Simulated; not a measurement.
# Zn2Zr2, a composed functional: a self-consistent calculation at fixed positions

Program: an electronic-structure code (development build), plane waves with its own PAW datasets. The cell is strained, with displaced atoms. It was generated, and needn't be a real material.

## Input

Lengths are in Å, energies in eV and positions fractional. Keys for the starting density, mixing and convergence are left out.

```yaml
crystal:
  lattice:
    - [3.303122, 0.020409, -3.148259]
    - [-0.044651, 3.304149, -0.065061]
    - [3.421286, -0.109712, 3.266422]
  atoms:
    - { symbol: Zn, position: [0.976973, 0.994038, 0.061084] }
    - { symbol: Zn, position: [0.451668, 0.926255, 0.51907] }
    - { symbol: Zr, position: [0.987503, 0.53931, 0.538829] }
    - { symbol: Zr, position: [0.507107, 0.442741, 0.979759] }
kpoints:
  mp_grid: { grid: [2, 3, 2], shift: [0, 0, 0] }
magnetization:
  spin_polarized: false
scf:
  occupations: { method: fermi_dirac }
hamiltonian:
  pseudopotentials: { kind: paw }
  xc: { preset: r2scan0, exx: 0.328 }
basis:
  ecutwfc: 500
```

## Result

The hybrid ran on the mesh above. Its free energy and density were then corrected to a 4×5×4 mesh, by adding the change that an r2SCAN run showed between the two meshes.

- Free energy: -15036.4189 eV per cell, -3759.1047 eV per atom (its zero depends on the PAW datasets)
- Valence electrons: 48
- k-points at the start of the run: 8
- Spin: not polarised

Electrons near each atom are the smooth valence density's integral over a sphere (radii in Å: Zn 1.40, Zr 1.40). The spheres may overlap, only waves up to 11 Å⁻¹ are summed, and the values aren't ionic charges.

| Atom | Electrons |
|---|---|
| Zn 1 | 11.57 |
| Zn 2 | 11.64 |
| Zr 3 | 10.04 |
| Zr 4 | 9.99 |

Long-wave Fourier components of the smooth valence density, as its integral over the cell times exp(-iG·r), in electrons:

| h k l | d, Å | Re | Im |
|---|---|---|---|
| 0 0 1 | 4.721 | -0.50 | 0.62 |
| 1 0 0 | 4.558 | 0.36 | -0.52 |
| 1 0 1 | 3.360 | 4.48 | 0.08 |
| 0 1 0 | 3.301 | 4.52 | 3.67 |
| 1 0 -1 | 3.204 | 3.46 | 7.24 |
| 0 1 -1 | 2.767 | 0.79 | -2.38 |
| 1 1 0 | 2.687 | 1.94 | -1.67 |
| 1 -1 0 | 2.660 | -0.08 | -1.40 |
| 0 1 1 | 2.648 | -0.03 | -9.97 |
| 1 -1 1 | 2.386 | 22.3 | -4.81 |
| 0 0 2 | 2.361 | 20.0 | -7.69 |
| 1 1 -1 | 2.346 | 18.7 | 10.6 |
| 1 1 1 | 2.325 | 20.2 | 3.00 |
| 2 0 0 | 2.279 | 20.4 | 6.34 |

This state isn't known to be the ground state.
